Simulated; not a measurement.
# Cr2Pb4, PBE: a self-consistent calculation at fixed positions

Program: an electronic-structure code (development build), plane waves with its own PAW datasets. The cell is strained, with displaced atoms. It was generated, and needn't be a real material.

## Input

Lengths are in Å, energies in eV and positions fractional. Keys for the starting density, mixing and convergence are left out.

```yaml
crystal:
  lattice:
    - [0.097377, 5.977049, -0.005786]
    - [7.109386, -2.868433, -0.033537]
    - [3.132981, 0.058593, -6.709885]
  atoms:
    - { symbol: Cr, position: [0.888374, 0.638886, 0.610649] }
    - { symbol: Cr, position: [0.208824, 0.38237, 0.373415] }
    - { symbol: Pb, position: [0.174647, 0.333075, 0.876436] }
    - { symbol: Pb, position: [0.882575, 0.712939, 0.091282] }
    - { symbol: Pb, position: [0.507266, 0.043094, 0.801314] }
    - { symbol: Pb, position: [0.52486, 0.988965, 0.187499] }
kpoints:
  mp_grid: { grid: [4, 3, 3], shift: [0.0, 0.0, 0.0] }
magnetization:
  spin_polarized: false
scf:
  occupations: { method: fermi_dirac }
  lower_state_search: "off"
hamiltonian:
  pseudopotentials: { kind: paw }
  xc: pbe
basis:
  ecutwfc: 420
```

## Result

- Free energy: -54367.0888 eV per cell, -9061.1815 eV per atom (its zero depends on the PAW datasets)
- Energy extrapolated to zero smearing: -54366.6052 eV per cell
- Valence electrons: 84
- k-points at the start of the run: 19
- Spin: not polarised

Electrons near each atom are the smooth valence density's integral over a sphere (radii in Å: Cr 1.40, Pb 1.40). The spheres may overlap, only waves up to 11 Å⁻¹ are summed, and the values aren't ionic charges.

| Atom | Electrons |
|---|---|
| Cr 1 | 12.53 |
| Cr 2 | 12.52 |
| Pb 3 | 11.83 |
| Pb 4 | 11.82 |
| Pb 5 | 11.94 |
| Pb 6 | 11.94 |

Long-wave Fourier components of the smooth valence density, as its integral over the cell times exp(-iG·r), in electrons:

| h k l | d, Å | Re | Im |
|---|---|---|---|
| 0 0 1 | 6.694 | 8.53 | 1.28 |
| 0 1 0 | 6.468 | -2.71 | 0.06 |
| 0 1 1 | 6.146 | 19.2 | -1.08 |
| 1 0 0 | 5.485 | 3.39 | -4.09 |
| 1 -1 0 | 5.365 | -4.81 | -1.76 |
| 1 0 1 | 4.683 | -7.47 | 4.46 |
| 1 -1 -1 | 4.599 | -10.4 | 3.21 |
| 1 0 -1 | 3.907 | -4.18 | -0.24 |
| 0 1 -1 | 3.893 | 8.90 | 0.99 |
| 1 -1 1 | 3.868 | 5.28 | -2.22 |
| 1 1 1 | 3.723 | -1.29 | -2.05 |
| 0 1 2 | 3.684 | 17.1 | 1.64 |
| 1 -2 -1 | 3.608 | -4.14 | -5.33 |
| 0 2 1 | 3.571 | 8.31 | 0.20 |

This state isn't known to be the ground state.
